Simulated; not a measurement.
# Ge2GdRu2, PBE: a self-consistent calculation at fixed positions

Program: an electronic-structure code (development build), plane waves with its own PAW datasets. The cell is a crystal's, with a point defect. It was generated, and needn't be a real material.

## Input

Lengths are in Å, energies in eV and positions fractional. Keys for the starting density, mixing and convergence are left out.

```yaml
crystal:
  lattice:
    - [-0.056303, 4.219559, -0.023271]
    - [4.166553, -0.056303, 0.055673]
    - [1.990221, 2.108757, -4.999575]
  atoms:
    - { symbol: Ge, position: [0.39712, 0.370216, 0.243486] }
    - { symbol: Ge, position: [0.614265, 0.623252, 0.754314] }
    - { symbol: Gd, position: [0.006451, 0.005996, 0.024228] }
    - { symbol: Ru, position: [0.778318, 0.254596, 0.482907] }
    - { symbol: Ru, position: [0.238263, 0.76283, 0.466616] }
kpoints:
  mp_grid: { grid: [5, 5, 4], shift: [0.0, 0.0, 0.0] }
magnetization:
  spin_polarized: false
scf:
  occupations: { method: fermi_dirac }
  lower_state_search: "off"
hamiltonian:
  pseudopotentials: { kind: paw }
  xc: pbe
basis:
  ecutwfc: 420
```

## Result

- Free energy: -29675.1558 eV per cell, -5935.0312 eV per atom (its zero depends on the PAW datasets)
- Energy extrapolated to zero smearing: -29674.7094 eV per cell
- Valence electrons: 78
- k-points at the start of the run: 51
- Spin: not polarised

Electrons near each atom are the smooth valence density's integral over a sphere (radii in Å: Ge 1.40, Gd 1.40, Ru 1.40). The spheres may overlap, only waves up to 11 Å⁻¹ are summed, and the values aren't ionic charges.

| Atom | Electrons |
|---|---|
| Ge 1 | 13.67 |
| Ge 2 | 13.34 |
| Gd 3 | 15.88 |
| Ru 4 | 15.37 |
| Ru 5 | 15.37 |

Long-wave Fourier components of the smooth valence density, as its integral over the cell times exp(-iG·r), in electrons:

| h k l | d, Å | Re | Im |
|---|---|---|---|
| 0 0 1 | 5.014 | -11.1 | -6.39 |
| 1 0 1 | 3.903 | -6.11 | -2.48 |
| 0 1 0 | 3.882 | -2.09 | -0.83 |
| 1 0 0 | 3.874 | -1.44 | -0.07 |
| 0 1 1 | 3.811 | -3.16 | -2.76 |
| 1 -1 0 | 3.004 | 10.6 | -1.18 |
| 1 1 1 | 2.925 | 10.4 | -3.50 |
| 0 1 -1 | 2.641 | 20.3 | 1.51 |
| 1 0 2 | 2.633 | 25.5 | -2.41 |
| 1 -1 1 | 2.607 | 23.9 | 1.30 |
| 1 0 -1 | 2.607 | 18.6 | 0.83 |
| 0 1 2 | 2.574 | 18.8 | -2.99 |
| 1 -1 -1 | 2.547 | 27.4 | -1.35 |
| 1 1 0 | 2.539 | 26.6 | -2.45 |

This state isn't known to be the ground state.
